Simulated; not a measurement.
# PrHo, PBE +U: a self-consistent calculation at fixed positions

Program: an electronic-structure code (development build), plane waves with its own PAW datasets. The cell is a known structure type with other elements put in, at an estimated volume. It was generated, and needn't be a real material.

## Input

Lengths are in Å, energies in eV and positions fractional. Keys for the starting density, mixing and convergence are left out.

```yaml
crystal:
  lattice:
    - [3.78119, 0.0, 0.0]
    - [0.0, 3.78119, 0.0]
    - [0.0, 0.0, 3.78119]
  atoms:
    - { symbol: Pr, position: [0.0, 0.0, 0.0] }
    - { symbol: Ho, position: [0.5, 0.5, 0.5] }
kpoints:
  mp_grid: { grid: [5, 5, 5], shift: [0.0, 0.0, 0.0] }
magnetization:
  spin_polarized: false
scf:
  occupations: { method: fermi_dirac, width: 0.0127 }
hamiltonian:
  pseudopotentials: { kind: paw }
  xc: pbe
  hubbard:
    projectors: all-electron-ortho-atomic
    sites:
      - { species: Ho, l: f, u_eff: 6.73 }
      - { species: Pr, l: f, u_eff: 4.41 }
basis:
  ecutwfc: 420
```

## Result

- Free energy: -18246.0301 eV per cell, -9123.0151 eV per atom (its zero depends on the PAW datasets)
- Energy extrapolated to zero smearing: -18246.0281 eV per cell
- Valence electrons: 34
- k-points at the start of the run: 63 (the crystal's symmetry wasn't imposed)
- Spin: not polarised

Electrons near each atom are the smooth valence density's integral over a sphere (radii in Å: Pr 1.40, Ho 1.40). The spheres may overlap, only waves up to 11 Å⁻¹ are summed, and the values aren't ionic charges.

| Atom | Electrons |
|---|---|
| Pr 1 | 10.62 |
| Ho 2 | 19.04 |

Eigenvalues of the Hubbard occupation matrices (for one spin):

- Pr 1 4f: 0.01 0.01 0.01 0.01 0.01 0.01 0.98
- Ho 2 4f: 0.00 0.19 1.00 1.00 1.00 1.00 1.00

Long-wave Fourier components of the smooth valence density, as its integral over the cell times exp(-iG·r), in electrons:

| h k l | d, Å | Re | Im |
|---|---|---|---|
| 0 0 1 | 3.781 | -8.11 | 0.00 |
| 0 1 0 | 3.781 | -8.09 | 0.00 |
| 1 0 0 | 3.781 | -8.11 | 0.00 |
| 0 1 1 | 2.674 | 17.0 | 0.00 |
| 0 1 -1 | 2.674 | 17.0 | 0.00 |
| 1 0 1 | 2.674 | 17.0 | 0.00 |
| 1 0 -1 | 2.674 | 17.0 | 0.00 |
| 1 1 0 | 2.674 | 17.0 | 0.00 |
| 1 -1 0 | 2.674 | 17.0 | 0.00 |
| 1 1 1 | 2.183 | -7.22 | 0.00 |
| 1 1 -1 | 2.183 | -7.22 | 0.00 |
| 1 -1 1 | 2.183 | -7.22 | 0.00 |
| 1 -1 -1 | 2.183 | -7.22 | 0.00 |
| 0 0 2 | 1.891 | 10.7 | 0.00 |

This state isn't known to be the ground state.
